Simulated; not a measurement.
# Li, PBE: a self-consistent calculation at fixed positions

Program: an electronic-structure code (development build), plane waves with its own PAW datasets. The system is an isolated atom, molecule or cluster in a periodic box.

## Input

Lengths are in Å, energies in eV and positions fractional. Keys for the starting density, mixing and convergence are left out.

```yaml
crystal:
  lattice:
    - [9.517884, 0.0, 0.0]
    - [0.0, 11.809796, 0.0]
    - [0.0, 0.0, 11.758712]
  atoms:
    - { symbol: Li, position: [0.344109, 0.877891, 0.060734] }
kpoints:
  mp_grid: { grid: [1, 1, 1], shift: [0.0, 0.0, 0.0] }
magnetization:
  spin_polarized: false
scf:
  occupations: { method: gaussian, width: 0.0143 }
  lower_state_search: "off"
hamiltonian:
  pseudopotentials: { kind: paw }
  xc: pbe
basis:
  ecutwfc: 420
```

## Result

- Free energy: -202.8116 eV per cell, -202.8116 eV per atom (its zero depends on the PAW datasets)
- Energy extrapolated to zero smearing: -202.8075 eV per cell
- Valence electrons: 3
- k-points at the start of the run: 1
- Spin: not polarised

Electrons near each atom are the smooth valence density's integral over a sphere (radii in Å: Li 1.40). The spheres may overlap, only waves up to 11 Å⁻¹ are summed, and the values aren't ionic charges.

| Atom | Electrons |
|---|---|
| Li 1 | 2.20 |

Long-wave Fourier components of the smooth valence density, as its integral over the cell times exp(-iG·r), in electrons:

| h k l | d, Å | Re | Im |
|---|---|---|---|
| 0 1 0 | 11.810 | 1.99 | 1.92 |
| 0 0 1 | 11.759 | 2.57 | -1.03 |
| 1 0 0 | 9.518 | -1.48 | -2.20 |
| 0 1 1 | 8.333 | 2.40 | 0.97 |
| 0 1 -1 | 8.333 | 1.06 | 2.36 |
| 1 1 0 | 7.411 | 0.44 | -2.46 |
| 1 -1 0 | 7.411 | -2.44 | -0.53 |
| 1 0 1 | 7.398 | -2.06 | -1.41 |
| 1 0 -1 | 7.398 | -0.52 | -2.44 |
| 1 1 1 | 6.269 | -0.48 | -2.32 |
| 1 1 -1 | 6.269 | 1.25 | -2.01 |
| 1 -1 1 | 6.269 | -2.34 | 0.40 |
| 1 -1 -1 | 6.269 | -1.97 | -1.33 |
| 0 2 0 | 5.905 | 0.08 | 2.33 |

This state isn't known to be the ground state.
